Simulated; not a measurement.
# TbGe2Co2, PBEsol: a self-consistent calculation at fixed positions

Program: an electronic-structure code (development build), plane waves with its own PAW datasets. The cell is strained, with displaced atoms. It was generated, and needn't be a real material.

## Input

Lengths are in Å, energies in eV and positions fractional. Keys for the starting density, mixing and convergence are left out.

```yaml
crystal:
  lattice:
    - [0.059704, 3.999927, -0.004888]
    - [4.053723, 0.059704, -0.033031]
    - [2.098648, 2.036021, -5.073016]
  atoms:
    - { symbol: Tb, position: [0.997448, 0.970083, 0.01106] }
    - { symbol: Ge, position: [0.354979, 0.359868, 0.241001] }
    - { symbol: Ge, position: [0.579377, 0.600192, 0.742713] }
    - { symbol: Co, position: [0.758911, 0.27132, 0.491448] }
    - { symbol: Co, position: [0.304812, 0.77887, 0.528178] }
kpoints:
  mp_grid: { grid: [5, 5, 4], shift: [0.0, 0.5, 0.0] }
magnetization:
  spin_polarized: false
scf:
  occupations: { method: fermi_dirac }
  lower_state_search: "off"
hamiltonian:
  pseudopotentials: { kind: paw }
  xc: pbesol
basis:
  ecutwfc: 420
```

## Result

- Free energy: -28526.2597 eV per cell, -5705.2519 eV per atom (its zero depends on the PAW datasets)
- Energy extrapolated to zero smearing: -28525.8108 eV per cell
- Valence electrons: 81
- k-points at the start of the run: 51
- Spin: not polarised

Electrons near each atom are the smooth valence density's integral over a sphere (radii in Å: Tb 1.40, Ge 1.40, Co 1.39). The spheres may overlap, only waves up to 11 Å⁻¹ are summed, and the values aren't ionic charges.

| Atom | Electrons |
|---|---|
| Tb 1 | 16.88 |
| Ge 2 | 13.32 |
| Ge 3 | 13.94 |
| Co 4 | 16.88 |
| Co 5 | 17.25 |

Long-wave Fourier components of the smooth valence density, as its integral over the cell times exp(-iG·r), in electrons:

| h k l | d, Å | Re | Im |
|---|---|---|---|
| 0 0 1 | 5.053 | -14.5 | 0.79 |
| 0 1 1 | 3.783 | -5.08 | -0.18 |
| 0 1 0 | 3.740 | -1.75 | 0.47 |
| 1 0 1 | 3.721 | 6.78 | -6.17 |
| 1 0 0 | 3.716 | -6.58 | -2.38 |
| 1 1 1 | 2.889 | 6.96 | 18.3 |
| 1 -1 0 | 2.805 | 5.17 | 0.68 |
| 0 1 2 | 2.612 | 28.5 | 1.80 |
| 1 0 2 | 2.579 | 14.7 | 5.54 |
| 1 0 -1 | 2.574 | 22.0 | 2.56 |
| 0 1 -1 | 2.570 | 23.9 | 3.27 |
| 0 0 2 | 2.527 | 14.5 | -5.94 |
| 1 1 2 | 2.523 | 27.0 | -9.90 |
| 1 1 0 | 2.494 | 32.4 | -5.27 |

This state isn't known to be the ground state.
